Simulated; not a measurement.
# Sn3, a composed functional: a self-consistent calculation at fixed positions

Program: an electronic-structure code (development build), plane waves with its own PAW datasets. The cell is a crystal's, with a point defect. It was generated, and needn't be a real material.

## Input

Lengths are in Å, energies in eV and positions fractional. Keys for the starting density, mixing and convergence are left out.

```yaml
crystal:
  lattice:
    - [4.512831, 0.105608, -0.006454]
    - [0.105608, 4.635241, 0.038048]
    - [-0.006454, 0.038048, 4.863397]
  atoms:
    - { symbol: Sn, position: [0.98967, 0.456385, 0.532042] }
    - { symbol: Sn, position: [0.520458, 0.94991, 0.501202] }
    - { symbol: Sn, position: [0.496358, 0.546277, 0.00801] }
kpoints:
  mp_grid: { grid: [4, 4, 4], shift: [0.0, 0.5, 0.0] }
magnetization:
  spin_polarized: false
scf:
  occupations: { method: fermi_dirac }
  lower_state_search: "off"
hamiltonian:
  pseudopotentials: { kind: paw }
  xc: { exchange: r2scan, correlation: pbe }
basis:
  ecutwfc: 500
```

## Result

- Free energy: -18113.6505 eV per cell, -6037.8835 eV per atom (its zero depends on the PAW datasets)
- Energy extrapolated to zero smearing: -18113.6284 eV per cell
- Valence electrons: 42
- k-points at the start of the run: 32
- Spin: not polarised

Electrons near each atom are the smooth valence density's integral over a sphere (radii in Å: Sn 1.40). The spheres may overlap, only waves up to 11 Å⁻¹ are summed, and the values aren't ionic charges.

| Atom | Electrons |
|---|---|
| Sn 1 | 12.07 |
| Sn 2 | 12.09 |
| Sn 3 | 12.06 |

Long-wave Fourier components of the smooth valence density, as its integral over the cell times exp(-iG·r), in electrons:

| h k l | d, Å | Re | Im |
|---|---|---|---|
| 0 0 1 | 4.863 | -10.8 | 1.73 |
| 0 1 0 | 4.631 | -10.4 | 3.49 |
| 1 0 0 | 4.509 | -10.5 | 1.80 |
| 0 1 1 | 3.381 | -7.99 | 0.90 |
| 0 1 -1 | 3.327 | -9.06 | 3.32 |
| 1 0 -1 | 3.312 | -8.51 | -4.01 |
| 1 1 0 | 3.308 | -8.41 | -6.88 |
| 1 0 1 | 3.301 | -8.75 | 0.24 |
| 1 -1 0 | 3.159 | -7.83 | 8.00 |
| 1 1 1 | 2.747 | 21.9 | 0.01 |
| 1 1 -1 | 2.724 | 20.9 | 3.65 |
| 1 -1 -1 | 2.665 | 20.6 | -0.53 |
| 1 -1 1 | 2.633 | 20.0 | -4.12 |
| 0 0 2 | 2.432 | 19.3 | -3.36 |

This state isn't known to be the ground state.
